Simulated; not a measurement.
# V4Hf6Si6, r2SCAN: a self-consistent calculation at fixed positions

Program: an electronic-structure code (development build), plane waves with its own PAW datasets. The cell is a known structure type with other elements put in, at an estimated volume. It was generated, and needn't be a real material.

## Input

Lengths are in Å, energies in eV and positions fractional. Keys for the starting density, mixing and convergence are left out.

```yaml
crystal:
  lattice:
    - [3.799721, 6.581306, 0.0]
    - [-3.799721, 6.581306, 0.0]
    - [0.0, 0.0, 5.253733]
  atoms:
    - { symbol: V, position: [0.3333, 0.3334, 0.0] }
    - { symbol: V, position: [0.6666, 0.6667, 0.5] }
    - { symbol: V, position: [0.6667, 0.6666, 0.0] }
    - { symbol: V, position: [0.3334, 0.3333, 0.5] }
    - { symbol: Hf, position: [0.244, 0.756, 0.25] }
    - { symbol: Hf, position: [0.244, 0.0, 0.75] }
    - { symbol: Hf, position: [0.0, 0.244, 0.25] }
    - { symbol: Hf, position: [0.756, 0.244, 0.75] }
    - { symbol: Hf, position: [0.756, 0.0, 0.25] }
    - { symbol: Hf, position: [0.0, 0.756, 0.75] }
    - { symbol: Si, position: [0.61, 0.39, 0.25] }
    - { symbol: Si, position: [0.61, 0.0, 0.75] }
    - { symbol: Si, position: [0.0, 0.61, 0.25] }
    - { symbol: Si, position: [0.39, 0.61, 0.75] }
    - { symbol: Si, position: [0.39, 0.0, 0.25] }
    - { symbol: Si, position: [0.0, 0.39, 0.75] }
kpoints:
  mp_grid: { grid: [3, 3, 4], shift: [0.0, 0.0, 0.5] }
magnetization:
  spin_polarized: false
scf:
  occupations: { method: cold, width: 0.0357 }
  lower_state_search: "off"
hamiltonian:
  pseudopotentials: { kind: paw }
  xc: r2scan
basis:
  ecutwfc: 500
```

## Result

- Free energy: -109912.7888 eV per cell, -6869.5493 eV per atom (its zero depends on the PAW datasets)
- Energy extrapolated to zero smearing: -109912.7861 eV per cell
- Valence electrons: 232
- k-points at the start of the run: 12
- Spin: not polarised

Electrons near each atom are the smooth valence density's integral over a sphere (radii in Å: V 1.40, Hf 1.40, Si 1.40). The spheres may overlap, only waves up to 11 Å⁻¹ are summed, and the values aren't ionic charges.

| Atom | Electrons |
|---|---|
| V 1 | 12.24 |
| V 2 | 12.24 |
| V 3 | 12.24 |
| V 4 | 12.24 |
| Hf 5 | 24.10 |
| Hf 6 | 24.10 |
| Hf 7 | 24.10 |
| Hf 8 | 24.10 |
| Hf 9 | 24.10 |
| Hf 10 | 24.10 |
| Si 11 | 3.69 |
| Si 12 | 3.69 |
| Si 13 | 3.69 |
| Si 14 | 3.69 |
| Si 15 | 3.69 |
| Si 16 | 3.69 |

Long-wave Fourier components of the smooth valence density, as its integral over the cell times exp(-iG·r), in electrons:

| h k l | d, Å | Re | Im |
|---|---|---|---|
| 0 1 0 | 6.581 | 24.0 | 0.00 |
| 1 0 0 | 6.581 | 24.0 | 0.00 |
| 1 1 0 | 6.581 | 24.0 | 0.00 |
| 1 -1 0 | 3.800 | -2.92 | 0.00 |
| 1 2 0 | 3.800 | -2.92 | 0.00 |
| 2 1 0 | 3.800 | -2.92 | 0.00 |
| 0 2 0 | 3.291 | -51.0 | 0.00 |
| 2 0 0 | 3.291 | -51.0 | 0.00 |
| 2 2 0 | 3.291 | -51.0 | 0.00 |
| 1 -1 1 | 3.079 | 62.6 | 0.00 |
| 1 -1 -1 | 3.079 | -62.6 | 0.00 |
| 1 2 1 | 3.079 | 62.6 | 0.00 |
| 1 2 -1 | 3.079 | -62.6 | 0.00 |
| 2 1 1 | 3.079 | -62.6 | 0.00 |

This state isn't known to be the ground state.
